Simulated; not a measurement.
# Cs2AgCl6, PBE: a self-consistent calculation at fixed positions

Program: an electronic-structure code (development build), plane waves with its own PAW datasets. The cell is a crystal's, with a point defect. It was generated, and needn't be a real material.

## Input

Lengths are in Å, energies in eV and positions fractional. Keys for the starting density, mixing and convergence are left out.

```yaml
crystal:
  lattice:
    - [0.122931, 5.349865, 5.060826]
    - [5.424919, 0.075756, 5.108002]
    - [5.347811, 5.319932, 0.152864]
  atoms:
    - { symbol: Cs, position: [0.231913, 0.256267, 0.249578] }
    - { symbol: Cs, position: [0.755112, 0.745848, 0.752282] }
    - { symbol: Ag, position: [0.496432, 0.498677, 0.504597] }
    - { symbol: Cl, position: [0.747499, 0.233348, 0.256386] }
    - { symbol: Cl, position: [0.222178, 0.747392, 0.244608] }
    - { symbol: Cl, position: [0.237144, 0.792926, 0.745593] }
    - { symbol: Cl, position: [0.756668, 0.243013, 0.755892] }
    - { symbol: Cl, position: [0.245065, 0.25161, 0.746805] }
    - { symbol: Cl, position: [0.766166, 0.760877, 0.229998] }
kpoints:
  mp_grid: { grid: [3, 3, 3], shift: [0.5, 0.0, 0.5] }
magnetization:
  spin_polarized: false
scf:
  occupations: { method: fermi_dirac }
  lower_state_search: "off"
hamiltonian:
  pseudopotentials: { kind: paw }
  xc: pbe
basis:
  ecutwfc: 420
```

## Result

- Free energy: -25417.1198 eV per cell, -2824.1244 eV per atom (its zero depends on the PAW datasets)
- Energy extrapolated to zero smearing: -25416.9745 eV per cell
- Valence electrons: 79
- k-points at the start of the run: 14
- Spin: not polarised

Electrons near each atom are the smooth valence density's integral over a sphere (radii in Å: Cs 1.40, Ag 1.40, Cl 1.28). The spheres may overlap, only waves up to 11 Å⁻¹ are summed, and the values aren't ionic charges.

| Atom | Electrons |
|---|---|
| Cs 1 | 6.69 |
| Cs 2 | 6.69 |
| Ag 3 | 17.72 |
| Cl 4 | 6.06 |
| Cl 5 | 6.04 |
| Cl 6 | 6.04 |
| Cl 7 | 6.06 |
| Cl 8 | 6.07 |
| Cl 9 | 6.04 |

Long-wave Fourier components of the smooth valence density, as its integral over the cell times exp(-iG·r), in electrons:

| h k l | d, Å | Re | Im |
|---|---|---|---|
| 1 1 1 | 6.146 | -14.0 | 0.03 |
| 0 1 0 | 6.028 | -14.5 | -0.34 |
| 1 0 0 | 5.954 | -13.4 | -0.26 |
| 0 0 1 | 5.904 | -16.0 | 0.52 |
| 0 1 1 | 5.322 | 15.5 | 1.52 |
| 1 0 1 | 5.296 | 15.5 | -0.36 |
| 1 1 0 | 5.005 | 15.2 | 1.60 |
| 1 1 2 | 3.769 | 14.0 | 0.02 |
| 1 -1 0 | 3.739 | 14.0 | -0.84 |
| 1 2 1 | 3.718 | 14.1 | 2.86 |
| 2 1 1 | 3.675 | 13.9 | -0.08 |
| 0 1 -1 | 3.601 | 13.3 | 0.57 |
| 1 0 -1 | 3.577 | 13.4 | 2.13 |
| 1 2 2 | 3.238 | -13.8 | 0.64 |

This state isn't known to be the ground state.
